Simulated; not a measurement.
# Zr6In6, revPBE: a self-consistent calculation at fixed positions

Program: an electronic-structure code (development build), plane waves with its own PAW datasets. The cell is a known structure type with other elements put in, then strained and with its atoms displaced. It was generated, and needn't be a real material.

## Input

Lengths are in Å, energies in eV and positions fractional. Keys for the starting density, mixing and convergence are left out.

```yaml
crystal:
  lattice:
    - [3.689975, -0.078219, 0.082312]
    - [1.954165, -5.157172, 0.037649]
    - [-0.30563, -0.009329, -13.577197]
  atoms:
    - { symbol: Zr, position: [0.064141, 0.858133, 0.889347] }
    - { symbol: Zr, position: [0.931582, 0.14918, 0.389755] }
    - { symbol: Zr, position: [0.940321, 0.130341, 0.112415] }
    - { symbol: Zr, position: [0.068355, 0.86536, 0.606859] }
    - { symbol: Zr, position: [0.41701, 0.214834, 0.748068] }
    - { symbol: Zr, position: [0.607212, 0.784281, 0.246824] }
    - { symbol: In, position: [0.685113, 0.637414, 0.750911] }
    - { symbol: In, position: [0.310073, 0.353721, 0.247958] }
    - { symbol: In, position: [0.649016, 0.71788, 0.450071] }
    - { symbol: In, position: [0.361161, 0.280193, 0.952211] }
    - { symbol: In, position: [0.345188, 0.286093, 0.550128] }
    - { symbol: In, position: [0.624363, 0.71684, 0.046281] }
kpoints:
  mp_grid: { grid: [5, 4, 2], shift: [0.5, 0.0, 0.5] }
magnetization:
  spin_polarized: false
scf:
  occupations: { method: cold, width: 0.0147 }
  lower_state_search: "off"
hamiltonian:
  pseudopotentials: { kind: paw }
  xc: revpbe
basis:
  ecutwfc: 420
```

## Result

- Free energy: -58751.5286 eV per cell, -4895.9607 eV per atom (its zero depends on the PAW datasets)
- Energy extrapolated to zero smearing: -58751.5286 eV per cell
- Valence electrons: 150
- k-points at the start of the run: 20
- Spin: not polarised

Electrons near each atom are the smooth valence density's integral over a sphere (radii in Å: Zr 1.40, In 1.40). The spheres may overlap, only waves up to 11 Å⁻¹ are summed, and the values aren't ionic charges.

| Atom | Electrons |
|---|---|
| Zr 1 | 10.13 |
| Zr 2 | 10.11 |
| Zr 3 | 10.15 |
| Zr 4 | 10.12 |
| Zr 5 | 10.17 |
| Zr 6 | 10.17 |
| In 7 | 11.80 |
| In 8 | 11.84 |
| In 9 | 11.73 |
| In 10 | 11.71 |
| In 11 | 11.76 |
| In 12 | 11.75 |

Long-wave Fourier components of the smooth valence density, as its integral over the cell times exp(-iG·r), in electrons:

| h k l | d, Å | Re | Im |
|---|---|---|---|
| 0 0 1 | 13.567 | 0.19 | -0.16 |
| 0 0 2 | 6.784 | 1.76 | -0.62 |
| 0 1 0 | 5.115 | 5.63 | -0.43 |
| 0 1 1 | 4.790 | -3.47 | 0.34 |
| 0 1 -1 | 4.781 | 4.30 | 1.33 |
| 0 0 3 | 4.522 | -0.72 | 0.59 |
| 0 1 2 | 4.089 | 5.47 | 0.02 |
| 0 1 -2 | 4.078 | 6.34 | 1.62 |
| 1 1 0 | 3.515 | -15.1 | -0.53 |
| 1 1 -1 | 3.437 | 11.3 | -0.92 |
| 1 0 0 | 3.421 | -13.8 | -0.13 |
| 0 1 3 | 3.393 | 7.38 | -0.31 |
| 0 0 4 | 3.392 | 16.6 | 0.98 |
| 0 1 -3 | 3.383 | -8.22 | -1.43 |

This state isn't known to be the ground state.
